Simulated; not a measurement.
# CsCdCl3, r2SCANh: a self-consistent calculation at fixed positions

Program: an electronic-structure code (development build), plane waves with its own PAW datasets. The cell is strained, with displaced atoms. It was generated, and needn't be a real material.

## Input

Lengths are in Å, energies in eV and positions fractional. Keys for the starting density, mixing and convergence are left out.

```yaml
crystal:
  lattice:
    - [5.377101, -0.168599, 0.076176]
    - [-0.168599, 5.320202, -0.02597]
    - [0.076176, -0.02597, 5.453844]
  atoms:
    - { symbol: Cs, position: [0.946942, 0.015401, 0.019263] }
    - { symbol: Cd, position: [0.53236, 0.470791, 0.523265] }
    - { symbol: Cl, position: [0.006555, 0.476955, 0.529316] }
    - { symbol: Cl, position: [0.465333, 0.976701, 0.484066] }
    - { symbol: Cl, position: [0.472262, 0.489088, 0.000308] }
kpoints:
  mp_grid: { grid: [2, 2, 2], shift: [0, 0, 0] }
magnetization:
  spin_polarized: false
scf:
  occupations: { method: fermi_dirac }
hamiltonian:
  pseudopotentials: { kind: paw }
  xc: r2scanh
basis:
  ecutwfc: 500
```

## Result

The hybrid ran on the mesh above. Its free energy and density were then corrected to a 4×4×4 mesh, by adding the change that an r2SCAN run showed between the two meshes.

- Free energy: -17213.2215 eV per cell, -3442.6443 eV per atom (its zero depends on the PAW datasets)
- Valence electrons: 50
- k-points at the start of the run: 8
- Spin: not polarised

Electrons near each atom are the smooth valence density's integral over a sphere (radii in Å: Cs 1.40, Cd 1.40, Cl 1.28). The spheres may overlap, only waves up to 11 Å⁻¹ are summed, and the values aren't ionic charges.

| Atom | Electrons |
|---|---|
| Cs 1 | 6.67 |
| Cd 2 | 18.46 |
| Cl 3 | 6.23 |
| Cl 4 | 6.22 |
| Cl 5 | 6.22 |

Long-wave Fourier components of the smooth valence density, as its integral over the cell times exp(-iG·r), in electrons:

| h k l | d, Å | Re | Im |
|---|---|---|---|
| 0 0 1 | 5.452 | -16.6 | 2.25 |
| 1 0 0 | 5.367 | -16.6 | 2.99 |
| 0 1 0 | 5.312 | -16.5 | -4.10 |
| 1 -1 0 | 3.900 | 13.6 | -2.91 |
| 1 0 1 | 3.879 | 14.0 | -2.64 |
| 0 1 -1 | 3.821 | 13.9 | 6.03 |
| 0 1 1 | 3.789 | 14.9 | -2.00 |
| 1 0 -1 | 3.773 | 14.5 | 0.09 |
| 1 1 0 | 3.663 | 14.7 | -0.33 |
| 1 -1 1 | 3.212 | 2.51 | 7.83 |
| 1 -1 -1 | 3.133 | 0.62 | 5.28 |
| 1 1 1 | 3.059 | 0.07 | 4.83 |
| 1 1 -1 | 3.022 | -0.24 | 2.16 |
| 0 0 2 | 2.726 | 23.2 | -4.69 |

This state isn't known to be the ground state.
